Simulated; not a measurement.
# Ca4Si4Mg4, r2SCAN: a self-consistent calculation at fixed positions

Program: an electronic-structure code (development build), plane waves with its own PAW datasets. The cell is strained, with displaced atoms. It was generated, and needn't be a real material.

## Input

Lengths are in Å, energies in eV and positions fractional. Keys for the starting density, mixing and convergence are left out.

```yaml
crystal:
  lattice:
    - [7.141787, 0.023787, -0.048799]
    - [0.014098, 4.21388, 0.009179]
    - [-0.05438, 0.01726, 8.047452]
  atoms:
    - { symbol: Ca, position: [0.009081, 0.23356, 0.687835] }
    - { symbol: Ca, position: [0.457257, 0.732412, 0.185527] }
    - { symbol: Ca, position: [0.519969, 0.256607, 0.824156] }
    - { symbol: Ca, position: [0.969945, 0.718651, 0.336438] }
    - { symbol: Si, position: [0.271966, 0.253466, 0.386934] }
    - { symbol: Si, position: [0.228211, 0.729617, 0.875014] }
    - { symbol: Si, position: [0.773858, 0.275825, 0.119615] }
    - { symbol: Si, position: [0.722116, 0.74445, 0.616476] }
    - { symbol: Mg, position: [0.12747, 0.238449, 0.045712] }
    - { symbol: Mg, position: [0.376878, 0.756512, 0.568166] }
    - { symbol: Mg, position: [0.639859, 0.235588, 0.435792] }
    - { symbol: Mg, position: [0.848243, 0.727015, 0.929663] }
kpoints:
  mp_grid: { grid: [3, 4, 3], shift: [0.0, 0.5, 0.0] }
magnetization:
  spin_polarized: false
scf:
  occupations: { method: cold, width: 0.0191 }
  lower_state_search: "off"
hamiltonian:
  pseudopotentials: { kind: paw }
  xc: r2scan
basis:
  ecutwfc: 500
```

## Result

- Free energy: -17553.3204 eV per cell, -1462.7767 eV per atom (its zero depends on the PAW datasets)
- Energy extrapolated to zero smearing: -17553.3204 eV per cell
- Valence electrons: 96
- k-points at the start of the run: 18
- Spin: not polarised

Electrons near each atom are the smooth valence density's integral over a sphere (radii in Å: Ca 1.40, Si 1.40, Mg 1.40). The spheres may overlap, only waves up to 11 Å⁻¹ are summed, and the values aren't ionic charges.

| Atom | Electrons |
|---|---|
| Ca 1 | 8.55 |
| Ca 2 | 8.53 |
| Ca 3 | 8.55 |
| Ca 4 | 8.53 |
| Si 5 | 3.41 |
| Si 6 | 3.46 |
| Si 7 | 3.43 |
| Si 8 | 3.54 |
| Mg 9 | 9.15 |
| Mg 10 | 9.21 |
| Mg 11 | 9.17 |
| Mg 12 | 9.16 |

Long-wave Fourier components of the smooth valence density, as the integral over the cell of the density times exp(-iG·r), in electrons:

| h k l | d, Å | Re | Im |
|---|---|---|---|
| 0 0 1 | 8.047 | -0.40 | 2.09 |
| 1 0 0 | 7.141 | -0.60 | 1.41 |
| 1 0 -1 | 5.378 | 9.29 | -1.67 |
| 1 0 1 | 5.306 | 8.13 | -0.45 |
| 0 1 0 | 4.214 | -2.09 | -0.15 |
| 0 0 2 | 4.023 | 6.27 | 3.35 |
| 0 1 1 | 3.740 | 4.81 | -0.26 |
| 0 1 -1 | 3.726 | -8.33 | -3.10 |
| 1 1 0 | 3.640 | -0.13 | -2.82 |
| 1 -1 0 | 3.619 | -1.08 | 0.42 |
| 2 0 0 | 3.571 | 13.3 | 2.97 |
| 1 0 -2 | 3.526 | 13.0 | -1.25 |
| 1 0 2 | 3.485 | -11.4 | 1.97 |
| 1 1 -1 | 3.320 | -14.3 | -1.87 |

This state isn't known to be the ground state.
